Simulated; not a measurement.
# Al2C2Mg, PBE: a self-consistent calculation at fixed positions

Program: an electronic-structure code (development build), plane waves with its own PAW datasets. The cell is strained, with displaced atoms. It was generated, and needn't be a real material.

## Input

Lengths are in Å, energies in eV and positions fractional. Keys for the starting density, mixing and convergence are left out.

```yaml
crystal:
  lattice:
    - [3.37932, 0.014529, 0.033522]
    - [-1.677078, 2.844501, -0.021025]
    - [0.057743, -0.00848, 5.810511]
  atoms:
    - { symbol: Al, position: [0.321509, 0.64716, 0.375919] }
    - { symbol: Al, position: [0.673448, 0.343015, 0.623581] }
    - { symbol: C, position: [0.331679, 0.671573, 0.736213] }
    - { symbol: C, position: [0.66527, 0.348017, 0.268479] }
    - { symbol: Mg, position: [0.999559, 0.014513, 0.001947] }
kpoints:
  mp_grid: { grid: [6, 6, 3], shift: [0.5, 0.5, 0.5] }
magnetization:
  spin_polarized: false
scf:
  occupations: { method: fermi_dirac }
  lower_state_search: "off"
hamiltonian:
  pseudopotentials: { kind: paw }
  xc: pbe
basis:
  ecutwfc: 420
```

## Result

- Free energy: -3500.4167 eV per cell, -700.0833 eV per atom (its zero depends on the PAW datasets)
- Energy extrapolated to zero smearing: -3500.4167 eV per cell
- Valence electrons: 24
- k-points at the start of the run: 54
- Spin: not polarised

Electrons near each atom are the smooth valence density's integral over a sphere (radii in Å: Al 1.40, C 1.06, Mg 1.40). The spheres may overlap, only waves up to 11 Å⁻¹ are summed, and the values aren't ionic charges.

| Atom | Electrons |
|---|---|
| Al 1 | 3.20 |
| Al 2 | 3.19 |
| C 3 | 3.95 |
| C 4 | 3.97 |
| Mg 5 | 9.08 |

Long-wave Fourier components of the smooth valence density, as its integral over the cell times exp(-iG·r), in electrons:

| h k l | d, Å | Re | Im |
|---|---|---|---|
| 0 0 1 | 5.810 | 5.34 | -0.10 |
| 1 0 0 | 2.918 | 4.12 | -0.01 |
| 0 0 2 | 2.905 | 2.23 | -0.03 |
| 1 -1 0 | 2.896 | 4.22 | 0.49 |
| 0 1 0 | 2.852 | 3.90 | -0.49 |
| 1 0 1 | 2.624 | 10.5 | -0.08 |
| 1 -1 1 | 2.611 | 3.63 | 0.34 |
| 1 0 -1 | 2.591 | 3.71 | 0.02 |
| 1 -1 -1 | 2.573 | 10.3 | 1.04 |
| 0 1 -1 | 2.563 | 10.2 | -0.71 |
| 0 1 1 | 2.557 | 3.79 | -0.42 |
| 1 0 2 | 2.075 | 6.53 | -0.15 |
| 1 -1 2 | 2.070 | 7.66 | 0.49 |
| 1 0 -2 | 2.043 | 7.65 | 0.23 |

This state isn't known to be the ground state.
